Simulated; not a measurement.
# PbSc2, PBEsol with spin-orbit coupling: a self-consistent calculation at fixed positions

Program: an electronic-structure code (development build), plane waves with its own PAW datasets. The cell is a known structure type with other elements put in, then strained and with its atoms displaced. It was generated, and needn't be a real material.

## Input

Lengths are in Å, energies in eV and positions fractional. Keys for the starting density, mixing and convergence are left out.

```yaml
crystal:
  lattice:
    - [-0.003078, 3.578608, 3.58894]
    - [3.578442, 0.004247, 3.581615]
    - [3.584156, 3.576996, -0.001467]
  atoms:
    - { symbol: Pb, position: [0.985775, 0.0114, 0.954015] }
    - { symbol: Sc, position: [0.203526, 0.275577, 0.207124] }
    - { symbol: Sc, position: [0.650726, 0.845946, 0.757679] }
kpoints:
  mp_grid: { grid: [4, 4, 4], shift: [0.0, 0.0, 0.0] }
magnetization:
  noncollinear: true
  spin_orbit: true
scf:
  occupations: { method: fermi_dirac, width: 0.0232 }
hamiltonian:
  pseudopotentials: { kind: paw_fr }
  xc: pbesol
basis:
  ecutwfc: 420
```

## Result

- Free energy: -16015.4705 eV per cell, -5338.4902 eV per atom (its zero depends on the PAW datasets)
- Energy extrapolated to zero smearing: -16015.4646 eV per cell
- Valence electrons: 36
- k-points at the start of the run: 36
- Spin: spinor wavefunctions, with every site's spin moment under 0.01 μB

Electrons near each atom are the smooth valence density's integral over a sphere (radii in Å: Pb 1.40, Sc 1.40). The spheres may overlap, only waves up to 11 Å⁻¹ are summed, and the values aren't ionic charges.

| Atom | Electrons |
|---|---|
| Pb 1 | 12.30 |
| Sc 2 | 9.35 |
| Sc 3 | 9.40 |

Long-wave Fourier components of the smooth valence density, as its integral over the cell times exp(-iG·r), in electrons:

| h k l | d, Å | Re | Im |
|---|---|---|---|
| 1 0 0 | 4.140 | 7.43 | -0.30 |
| 0 0 1 | 4.138 | 11.9 | 3.08 |
| 1 1 1 | 4.136 | 6.04 | 2.34 |
| 0 1 0 | 4.129 | 13.0 | -1.99 |
| 1 1 0 | 3.586 | -5.28 | -0.93 |
| 0 1 1 | 3.583 | -3.98 | 5.51 |
| 1 0 1 | 3.576 | -3.71 | -4.39 |
| 1 0 -1 | 2.538 | 15.6 | 2.26 |
| 2 1 1 | 2.534 | 14.2 | 8.79 |
| 1 1 2 | 2.532 | 14.6 | 6.34 |
| 1 2 1 | 2.531 | 15.5 | -0.49 |
| 1 -1 0 | 2.530 | 12.7 | 8.40 |
| 0 1 -1 | 2.530 | 15.3 | -7.28 |
| 2 1 0 | 2.164 | 5.54 | 1.02 |

A later search on this cell and these settings reached a state 8.3 meV per atom lower, so the state above isn't the ground state.
